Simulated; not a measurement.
# HfTl2P6, r2SCAN: a self-consistent calculation at fixed positions

Program: an electronic-structure code (development build), plane waves with its own PAW datasets. The cell is a known structure type with other elements put in, then strained and with its atoms displaced. It was generated, and needn't be a real material.

## Input

Lengths are in Å, energies in eV and positions fractional. Keys for the starting density, mixing and convergence are left out.

```yaml
crystal:
  lattice:
    - [2.975204, 5.082819, 0.017502]
    - [-2.867475, 5.020622, 0.007318]
    - [0.009509, 0.01338, 5.524708]
  atoms:
    - { symbol: Hf, position: [0.01643, 0.996361, 0.031153] }
    - { symbol: Tl, position: [0.299004, 0.390762, 0.477684] }
    - { symbol: Tl, position: [0.646204, 0.723766, 0.516115] }
    - { symbol: P, position: [0.017843, 0.328035, 0.267682] }
    - { symbol: P, position: [0.688167, 0.953786, 0.293113] }
    - { symbol: P, position: [0.321361, 0.67761, 0.250195] }
    - { symbol: P, position: [0.650529, 0.307882, 0.751454] }
    - { symbol: P, position: [0.30249, 0.00783, 0.704884] }
    - { symbol: P, position: [0.042599, 0.636329, 0.754665] }
kpoints:
  mp_grid: { grid: [4, 4, 3], shift: [0.0, 0.0, 0.0] }
magnetization:
  spin_polarized: false
scf:
  occupations: { method: fermi_dirac, width: 0.0618 }
  lower_state_search: "off"
hamiltonian:
  pseudopotentials: { kind: paw }
  xc: r2scan
basis:
  ecutwfc: 500
```

## Result

- Free energy: -43187.3764 eV per cell, -4798.5974 eV per atom (its zero depends on the PAW datasets)
- Energy extrapolated to zero smearing: -43187.3439 eV per cell
- Valence electrons: 82
- k-points at the start of the run: 26
- Spin: not polarised

Electrons near each atom are the smooth valence density's integral over a sphere (radii in Å: Hf 1.40, Tl 1.40, P 1.39). The spheres may overlap, only waves up to 11 Å⁻¹ are summed, and the values aren't ionic charges.

| Atom | Electrons |
|---|---|
| Hf 1 | 24.65 |
| Tl 2 | 12.44 |
| Tl 3 | 12.42 |
| P 4 | 4.87 |
| P 5 | 5.42 |
| P 6 | 5.22 |
| P 7 | 4.42 |
| P 8 | 4.91 |
| P 9 | 4.90 |

Long-wave Fourier components of the smooth valence density, as its integral over the cell times exp(-iG·r), in electrons:

| h k l | d, Å | Re | Im |
|---|---|---|---|
| 0 0 1 | 5.525 | -0.71 | -4.88 |
| 1 0 0 | 5.104 | 13.8 | -5.61 |
| 1 1 0 | 5.051 | 11.4 | 0.88 |
| 0 1 0 | 5.011 | 12.9 | 4.34 |
| 1 0 1 | 3.759 | 25.5 | -4.99 |
| 1 0 -1 | 3.739 | 28.6 | 3.57 |
| 1 1 1 | 3.737 | 29.4 | -5.90 |
| 1 1 -1 | 3.719 | 28.2 | 0.39 |
| 0 1 -1 | 3.713 | 25.8 | 0.92 |
| 0 1 1 | 3.711 | 25.6 | -5.61 |
| 2 1 0 | 2.945 | 24.8 | -3.88 |
| 1 -1 0 | 2.921 | 23.9 | 5.18 |
| 1 2 0 | 2.891 | 23.9 | -8.50 |
| 0 0 2 | 2.762 | 19.2 | -5.41 |

This state isn't known to be the ground state.
